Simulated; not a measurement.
# TiSr7O8, PBE +U: a self-consistent calculation at fixed positions

Program: an electronic-structure code (development build), plane waves with its own PAW datasets. The cell is a crystal's, with a point defect. It was generated, and needn't be a real material.

## Input

Lengths are in Å, energies in eV and positions fractional. Keys for the starting density, mixing and convergence are left out.

```yaml
crystal:
  lattice:
    - [0.0, 5.18606936, 5.18606936]
    - [5.18606936, 0.0, 5.18606936]
    - [5.18606936, 5.18606936, 0.0]
  atoms:
    - { symbol: Ti, position: [0.0, 0.0, 0.0], spin: 2.0 }
    - { symbol: Sr, position: [0.0, 0.0, 0.5] }
    - { symbol: Sr, position: [0.0, 0.5, 0.0] }
    - { symbol: Sr, position: [0.0, 0.5, 0.5] }
    - { symbol: Sr, position: [0.5, 0.0, 0.0] }
    - { symbol: Sr, position: [0.5, 0.0, 0.5] }
    - { symbol: Sr, position: [0.5, 0.5, 0.0] }
    - { symbol: Sr, position: [0.5, 0.5, 0.5] }
    - { symbol: O, position: [0.25, 0.25, 0.25] }
    - { symbol: O, position: [0.260578145, 0.260578145, 0.739421855] }
    - { symbol: O, position: [0.260578145, 0.739421855, 0.260578145] }
    - { symbol: O, position: [0.260578145, 0.739421855, 0.739421855] }
    - { symbol: O, position: [0.739421855, 0.260578145, 0.260578145] }
    - { symbol: O, position: [0.739421855, 0.260578145, 0.739421855] }
    - { symbol: O, position: [0.739421855, 0.739421855, 0.260578145] }
    - { symbol: O, position: [0.75, 0.75, 0.75] }
kpoints:
  mp_grid: { grid: [3, 3, 3], shift: [0.0, 0.0, 0.0] }
magnetization:
  spin_polarized: true
scf:
  occupations: { method: fermi_dirac, width: 0.094 }
hamiltonian:
  pseudopotentials: { kind: paw }
  xc: pbe
  hubbard:
    projectors: all-electron-ortho-atomic
    sites: [{ species: Ti, l: d, u_eff: 3.35 }]
basis:
  ecutwfc: 420
```

## Result

- Free energy: -31867.6806 eV per cell, -1991.7300 eV per atom (its zero depends on the PAW datasets)
- Energy extrapolated to zero smearing: -31867.6806 eV per cell
- Valence electrons: 130
- k-points at the start of the run: 14 (the crystal's symmetry wasn't imposed)
- Spin: collinear
- Total spin moment of the cell: about 2.0 μB

Electrons near each atom are the smooth valence density's integral over a sphere (radii in Å: Ti 1.40, Sr 1.40, O 0.95). The spheres may overlap, only waves up to 11 Å⁻¹ are summed, and the values aren't ionic charges. The spin moments are the program's own, from other spheres that don't overlap.

| Atom | Electrons | Spin moment, μB |
|---|---|---|
| Ti 1 | 10.32 | 1.64 |
| Sr 2 | 8.13 | 0.00 |
| Sr 3 | 8.13 | 0.00 |
| Sr 4 | 8.13 | 0.00 |
| Sr 5 | 8.13 | 0.00 |
| Sr 6 | 8.13 | 0.00 |
| Sr 7 | 8.13 | 0.00 |
| Sr 8 | 8.22 | 0.00 |
| O 9 | 5.62 | 0.00 |
| O 10 | 5.60 | -0.01 |
| O 11 | 5.60 | -0.01 |
| O 12 | 5.60 | -0.01 |
| O 13 | 5.60 | -0.01 |
| O 14 | 5.60 | -0.01 |
| O 15 | 5.60 | -0.01 |
| O 16 | 5.62 | 0.00 |

Eigenvalues of the Hubbard occupation matrices (spin up; spin down):

- Ti 1 3d: 0.04 0.10 0.10 0.99 0.99; 0.02 0.02 0.03 0.08 0.08

Long-wave Fourier components of the smooth valence density, as its integral over the cell times exp(-iG·r), in electrons:

| h k l | d, Å | Re | Im |
|---|---|---|---|
| 0 0 1 | 5.988 | -0.05 | 0.00 |
| 0 1 0 | 5.988 | -0.03 | 0.00 |
| 1 0 0 | 5.988 | -0.05 | 0.00 |
| 1 1 1 | 5.988 | -0.05 | 0.00 |
| 0 1 1 | 5.186 | 2.44 | 0.00 |
| 1 0 1 | 5.186 | 2.44 | 0.00 |
| 1 1 0 | 5.186 | 2.44 | 0.00 |
| 0 1 -1 | 3.667 | 2.78 | 0.00 |
| 1 0 -1 | 3.667 | 2.69 | 0.00 |
| 1 1 2 | 3.667 | 2.69 | 0.00 |
| 1 2 1 | 3.667 | 2.78 | 0.00 |
| 1 -1 0 | 3.667 | 2.78 | 0.00 |
| 2 1 1 | 3.667 | 2.69 | 0.00 |
| 0 1 2 | 3.127 | 3.12 | 0.00 |

This state isn't known to be the ground state.
